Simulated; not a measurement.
# EuGeS4Li2, PBE: a self-consistent calculation at fixed positions

Program: an electronic-structure code (development build), plane waves with its own PAW datasets. The cell is strained, with displaced atoms. It was generated, and needn't be a real material.

## Input

Lengths are in Å, energies in eV and positions fractional. Keys for the starting density, mixing and convergence are left out.

```yaml
crystal:
  lattice:
    - [-3.188954, 3.232075, 3.872949]
    - [3.262937, -3.225375, 3.930167]
    - [3.149127, 3.185548, -3.867251]
  atoms:
    - { symbol: Eu, position: [0.97636, 0.989724, 0.95768] }
    - { symbol: Ge, position: [0.475529, 0.521528, 0.998167] }
    - { symbol: S, position: [0.436166, 0.474068, 0.610214] }
    - { symbol: S, position: [0.539299, 0.174955, 0.001744] }
    - { symbol: S, position: [0.910566, 0.868731, 0.377442] }
    - { symbol: S, position: [0.141285, 0.518425, 0.007622] }
    - { symbol: Li, position: [0.722321, 0.289636, 0.513039] }
    - { symbol: Li, position: [0.2546, 0.770895, 0.478275] }
kpoints:
  mp_grid: { grid: [4, 4, 4], shift: [0.5, 0.0, 0.0] }
magnetization:
  spin_polarized: false
scf:
  occupations: { method: fermi_dirac }
  lower_state_search: "off"
hamiltonian:
  pseudopotentials: { kind: paw }
  xc: pbe
basis:
  ecutwfc: 420
```

## Result

- Free energy: -17080.6449 eV per cell, -2135.0806 eV per atom (its zero depends on the PAW datasets)
- Energy extrapolated to zero smearing: -17080.1770 eV per cell
- Valence electrons: 61
- k-points at the start of the run: 32
- Spin: not polarised

Electrons near each atom are the smooth valence density's integral over a sphere (radii in Å: Eu 1.40, Ge 1.40, S 1.32, Li 1.40). The spheres may overlap, only waves up to 11 Å⁻¹ are summed, and the values aren't ionic charges.

| Atom | Electrons |
|---|---|
| Eu 1 | 14.69 |
| Ge 2 | 13.75 |
| S 3 | 5.53 |
| S 4 | 5.43 |
| S 5 | 5.38 |
| S 6 | 5.63 |
| Li 7 | 2.82 |
| Li 8 | 3.24 |

Long-wave Fourier components of the smooth valence density, as its integral over the cell times exp(-iG·r), in electrons:

| h k l | d, Å | Re | Im |
|---|---|---|---|
| 0 1 0 | 5.001 | -2.58 | 1.57 |
| 1 0 0 | 4.961 | -0.85 | -1.65 |
| 0 1 -1 | 4.952 | -2.88 | -1.46 |
| 1 0 -1 | 4.907 | -1.37 | -0.45 |
| 1 -1 0 | 4.564 | 21.9 | 2.81 |
| 0 0 1 | 4.507 | 21.4 | 2.82 |
| 1 1 -1 | 3.901 | 11.0 | 1.03 |
| 1 -1 1 | 3.209 | 13.5 | 7.42 |
| 1 -1 -1 | 3.205 | 15.8 | 1.56 |
| 0 2 -1 | 2.984 | 20.2 | -12.5 |
| 1 1 0 | 2.972 | 23.4 | 10.6 |
| 2 0 -1 | 2.947 | 21.3 | -3.85 |
| 1 1 -2 | 2.928 | 21.3 | 2.98 |
| 1 -2 0 | 2.718 | 2.75 | -8.75 |

This state isn't known to be the ground state.
